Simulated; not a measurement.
# Nb2O10P2, r2SCAN: a self-consistent calculation at fixed positions

Program: an electronic-structure code (development build), plane waves with its own PAW datasets. The cell matches entry 1517724 of the Crystallography Open Database, at 0.999 times its volume per atom.

## Input

Lengths are in Å, energies in eV and positions fractional. Keys for the starting density, mixing and convergence are left out.

```yaml
crystal:
  lattice:
    - [6.401718, 0.0, 0.0]
    - [0.0, 6.401718, 0.0]
    - [0.0, 0.0, 4.116161]
  atoms:
    - { symbol: Nb, position: [0.25, 0.25, 0.7816] }
    - { symbol: Nb, position: [0.75, 0.75, 0.2184] }
    - { symbol: O, position: [0.25, 0.25, 0.2058] }
    - { symbol: O, position: [0.75, 0.75, 0.7942] }
    - { symbol: P, position: [0.25, 0.75, 0.5] }
    - { symbol: P, position: [0.75, 0.25, 0.5] }
    - { symbol: O, position: [0.7582, 0.4445, 0.2866] }
    - { symbol: O, position: [0.0555, 0.7582, 0.2866] }
    - { symbol: O, position: [0.7418, 0.0555, 0.2866] }
    - { symbol: O, position: [0.4445, 0.7418, 0.2866] }
    - { symbol: O, position: [0.2418, 0.5555, 0.7134] }
    - { symbol: O, position: [0.9445, 0.2418, 0.7134] }
    - { symbol: O, position: [0.2582, 0.9445, 0.7134] }
    - { symbol: O, position: [0.5555, 0.2582, 0.7134] }
kpoints:
  mp_grid: { grid: [3, 3, 5], shift: [0.5, 0.5, 0.0] }
magnetization:
  spin_polarized: false
scf:
  occupations: { method: fermi_dirac }
  lower_state_search: "off"
hamiltonian:
  pseudopotentials: { kind: paw }
  xc: r2scan
basis:
  ecutwfc: 500
```

## Result

- Free energy: -16343.0793 eV per cell, -1167.3628 eV per atom (its zero depends on the PAW datasets)
- Energy extrapolated to zero smearing: -16343.0793 eV per cell
- Valence electrons: 96
- k-points at the start of the run: 9
- Spin: not polarised

Electrons near each atom are the smooth valence density's integral over a sphere (radii in Å: Nb 1.40, O 0.95, P 1.39). The spheres may overlap, only waves up to 11 Å⁻¹ are summed, and the values aren't ionic charges.

| Atom | Electrons |
|---|---|
| Nb 1 | 12.19 |
| Nb 2 | 12.19 |
| O 3 | 5.79 |
| O 4 | 5.79 |
| P 5 | 9.94 |
| P 6 | 9.94 |
| O 7 | 6.00 |
| O 8 | 6.00 |
| O 9 | 6.00 |
| O 10 | 6.00 |
| O 11 | 6.00 |
| O 12 | 6.00 |
| O 13 | 6.00 |
| O 14 | 6.00 |

Long-wave Fourier components of the smooth valence density, as its integral over the cell times exp(-iG·r), in electrons:

| h k l | d, Å | Re | Im |
|---|---|---|---|
| 1 1 0 | 4.527 | -8.68 | 0.00 |
| 1 -1 0 | 4.527 | 8.68 | 0.00 |
| 0 0 1 | 4.116 | -8.12 | 0.00 |
| 0 1 1 | 3.462 | 17.8 | 0.00 |
| 0 1 -1 | 3.462 | -17.8 | 0.00 |
| 1 0 1 | 3.462 | 17.8 | 0.00 |
| 1 0 -1 | 3.462 | -17.8 | 0.00 |
| 0 2 0 | 3.201 | -30.9 | 0.00 |
| 2 0 0 | 3.201 | -30.9 | 0.00 |
| 1 1 1 | 3.045 | -11.0 | 0.00 |
| 1 1 -1 | 3.045 | -11.0 | 0.00 |
| 1 -1 1 | 3.045 | 11.0 | 0.00 |
| 1 -1 -1 | 3.045 | 11.0 | 0.00 |
| 0 2 1 | 2.527 | -1.75 | 0.00 |

This state isn't known to be the ground state.
